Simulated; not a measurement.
# HgSe2, a composed functional: a self-consistent calculation at fixed positions

Program: an electronic-structure code (development build), plane waves with its own PAW datasets. The cell is a known structure type with other elements put in, then strained and with its atoms displaced. It was generated, and needn't be a real material.

## Input

Lengths are in Å, energies in eV and positions fractional. Keys for the starting density, mixing and convergence are left out.

```yaml
crystal:
  lattice:
    - [-0.016153, 3.1363, 3.116463]
    - [3.200151, -0.06961, 3.16992]
    - [3.188009, 3.177615, -0.057469]
  atoms:
    - { symbol: Hg, position: [0.929324, 0.002842, 0.070296] }
    - { symbol: Se, position: [0.144854, 0.227314, 0.300317] }
    - { symbol: Se, position: [0.712763, 0.772743, 0.740517] }
kpoints:
  mp_grid: { grid: [5, 5, 5], shift: [0.0, 0.0, 0.0] }
magnetization:
  spin_polarized: false
scf:
  occupations: { method: fermi_dirac }
  lower_state_search: "off"
hamiltonian:
  pseudopotentials: { kind: paw }
  xc: { exchange: b88, correlation: pbe }
basis:
  ecutwfc: 420
```

## Result

- Free energy: -24813.7843 eV per cell, -8271.2614 eV per atom (its zero depends on the PAW datasets)
- Energy extrapolated to zero smearing: -24813.7480 eV per cell
- Valence electrons: 52
- k-points at the start of the run: 63
- Spin: not polarised

Electrons near each atom are the smooth valence density's integral over a sphere (radii in Å: Hg 1.40, Se 1.40). The spheres may overlap, only waves up to 11 Å⁻¹ are summed, and the values aren't ionic charges.

| Atom | Electrons |
|---|---|
| Hg 1 | 18.74 |
| Se 2 | 15.00 |
| Se 3 | 14.97 |

Long-wave Fourier components of the smooth valence density, as its integral over the cell times exp(-iG·r), in electrons:

| h k l | d, Å | Re | Im |
|---|---|---|---|
| 0 1 0 | 3.734 | 18.0 | -0.26 |
| 0 0 1 | 3.715 | 8.55 | -5.58 |
| 1 0 0 | 3.651 | 17.5 | 8.37 |
| 1 1 1 | 3.626 | 10.4 | -1.47 |
| 0 1 1 | 3.202 | -10.6 | -2.95 |
| 1 0 1 | 3.190 | -8.30 | -7.05 |
| 1 1 0 | 3.171 | -7.17 | -3.74 |
| 0 1 -1 | 2.289 | 25.2 | 6.02 |
| 1 -1 0 | 2.270 | 24.0 | 11.7 |
| 1 0 -1 | 2.255 | 19.3 | 15.9 |
| 1 2 1 | 2.251 | 25.0 | 4.87 |
| 1 1 2 | 2.250 | 25.4 | -0.82 |
| 2 1 1 | 2.211 | 19.6 | 14.7 |
| 1 -1 1 | 1.946 | 5.74 | -0.42 |

This state isn't known to be the ground state.
